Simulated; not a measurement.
# Nb2MnBa3O9, PBE: a self-consistent calculation at fixed positions

Program: an electronic-structure code (development build), plane waves with its own PAW datasets. The cell is strained, with displaced atoms. It was generated, and needn't be a real material.

## Input

Lengths are in Å, energies in eV and positions fractional. Keys for the starting density, mixing and convergence are left out.

```yaml
crystal:
  lattice:
    - [2.900533, 4.98733, 0.01676]
    - [-2.859487, 4.963638, 0.00322]
    - [0.016641, 0.014178, 7.044396]
  atoms:
    - { symbol: Nb, position: [0.336909, 0.314916, 0.173715] }
    - { symbol: Nb, position: [0.648401, 0.666881, 0.823364] }
    - { symbol: Mn, position: [0.00803, 0.998153, 0.502188] }
    - { symbol: Ba, position: [0.978634, 0.018024, 0.998547] }
    - { symbol: Ba, position: [0.343008, 0.333988, 0.65489] }
    - { symbol: Ba, position: [0.680406, 0.656939, 0.335736] }
    - { symbol: O, position: [0.509837, 0.491211, 0.994521] }
    - { symbol: O, position: [0.001744, 0.494057, 0.997506] }
    - { symbol: O, position: [0.501122, 0.002795, 0.006992] }
    - { symbol: O, position: [0.15248, 0.180245, 0.328275] }
    - { symbol: O, position: [0.644038, 0.182538, 0.322264] }
    - { symbol: O, position: [0.182635, 0.639175, 0.305937] }
    - { symbol: O, position: [0.337346, 0.826883, 0.680852] }
    - { symbol: O, position: [0.823538, 0.833357, 0.682207] }
    - { symbol: O, position: [0.825868, 0.340336, 0.676441] }
kpoints:
  mp_grid: { grid: [4, 4, 3], shift: [0.0, 0.0, 0.5] }
magnetization:
  spin_polarized: false
scf:
  occupations: { method: fermi_dirac }
  lower_state_search: "off"
hamiltonian:
  pseudopotentials: { kind: paw }
  xc: pbe
basis:
  ecutwfc: 420
```

## Result

- Free energy: -35975.5421 eV per cell, -2398.3695 eV per atom (its zero depends on the PAW datasets)
- Energy extrapolated to zero smearing: -35975.4398 eV per cell
- Valence electrons: 125
- k-points at the start of the run: 26
- Spin: not polarised

Electrons near each atom are the smooth valence density's integral over a sphere (radii in Å: Nb 1.40, Mn 1.40, Ba 1.40, O 0.95). The spheres may overlap, only waves up to 11 Å⁻¹ are summed, and the values aren't ionic charges.

| Atom | Electrons |
|---|---|
| Nb 1 | 12.46 |
| Nb 2 | 12.24 |
| Mn 3 | 14.50 |
| Ba 4 | 7.43 |
| Ba 5 | 7.41 |
| Ba 6 | 7.41 |
| O 7 | 5.76 |
| O 8 | 5.71 |
| O 9 | 5.78 |
| O 10 | 5.73 |
| O 11 | 5.75 |
| O 12 | 5.74 |
| O 13 | 5.75 |
| O 14 | 5.69 |
| O 15 | 5.72 |

Long-wave Fourier components of the smooth valence density, as its integral over the cell times exp(-iG·r), in electrons:

| h k l | d, Å | Re | Im |
|---|---|---|---|
| 0 0 1 | 7.044 | -1.55 | 0.10 |
| 1 0 0 | 5.003 | 0.72 | 0.46 |
| 1 1 0 | 4.975 | 2.73 | -0.91 |
| 0 1 0 | 4.967 | 1.55 | -2.67 |
| 1 0 1 | 4.091 | -28.9 | 0.31 |
| 1 1 1 | 4.072 | -0.40 | 2.93 |
| 1 0 -1 | 4.067 | -1.05 | 1.79 |
| 0 1 -1 | 4.063 | 1.11 | -0.78 |
| 1 1 -1 | 4.056 | -28.8 | -1.97 |
| 0 1 1 | 4.056 | -29.1 | 0.28 |
| 0 0 2 | 3.522 | -1.33 | -0.79 |
| 1 0 2 | 2.888 | 4.82 | 0.15 |
| 2 1 0 | 2.885 | 19.0 | -0.78 |
| 1 1 2 | 2.880 | 19.4 | -0.03 |

This state isn't known to be the ground state.
